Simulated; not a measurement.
# MnRh2Sn, PBE: a self-consistent calculation at fixed positions

Program: an electronic-structure code (development build), plane waves with its own PAW datasets. The cell matches entry 1522970 of the Crystallography Open Database, at 1.014 times its volume per atom.

## Input

Lengths are in Å, energies in eV and positions fractional. Keys for the starting density, mixing and convergence are left out.

```yaml
crystal:
  lattice:
    - [0.0, 3.141043, 3.141043]
    - [3.141043, 0.0, 3.141043]
    - [3.141043, 3.141043, 0.0]
  atoms:
    - { symbol: Mn, position: [0.0, 0.0, 0.0] }
    - { symbol: Rh, position: [0.25, 0.25, 0.25] }
    - { symbol: Rh, position: [0.75, 0.75, 0.75] }
    - { symbol: Sn, position: [0.5, 0.5, 0.5] }
kpoints:
  mp_grid: { grid: [5, 5, 5], shift: [0.0, 0.0, 0.0] }
magnetization:
  spin_polarized: false
scf:
  occupations: { method: fermi_dirac }
  lower_state_search: "off"
hamiltonian:
  pseudopotentials: { kind: paw }
  xc: pbe
basis:
  ecutwfc: 420
```

## Result

- Free energy: -22728.5857 eV per cell, -5682.1464 eV per atom (its zero depends on the PAW datasets)
- Energy extrapolated to zero smearing: -22728.3934 eV per cell
- Valence electrons: 63
- k-points at the start of the run: 10
- Spin: not polarised

Electrons near each atom are the smooth valence density's integral over a sphere (radii in Å: Mn 1.40, Rh 1.40, Sn 1.40). The spheres may overlap, only waves up to 11 Å⁻¹ are summed, and the values aren't ionic charges.

| Atom | Electrons |
|---|---|
| Mn 1 | 14.41 |
| Rh 2 | 16.32 |
| Rh 3 | 16.32 |
| Sn 4 | 12.49 |

Long-wave Fourier components of the smooth valence density, as its integral over the cell times exp(-iG·r), in electrons:

| h k l | d, Å | Re | Im |
|---|---|---|---|
| 0 0 1 | 3.627 | 2.12 | 0.00 |
| 0 1 0 | 3.627 | 2.12 | 0.00 |
| 1 0 0 | 3.627 | 2.12 | 0.00 |
| 1 1 1 | 3.627 | 2.12 | 0.00 |
| 0 1 1 | 3.141 | -3.12 | 0.00 |
| 1 0 1 | 3.141 | -3.12 | 0.00 |
| 1 1 0 | 3.141 | -3.12 | 0.00 |
| 0 1 -1 | 2.221 | 29.7 | 0.00 |
| 1 0 -1 | 2.221 | 29.7 | 0.00 |
| 1 1 2 | 2.221 | 29.7 | 0.00 |
| 1 2 1 | 2.221 | 29.7 | 0.00 |
| 1 -1 0 | 2.221 | 29.7 | 0.00 |
| 2 1 1 | 2.221 | 29.7 | 0.00 |
| 0 1 2 | 1.894 | 2.22 | 0.00 |

This state isn't known to be the ground state.
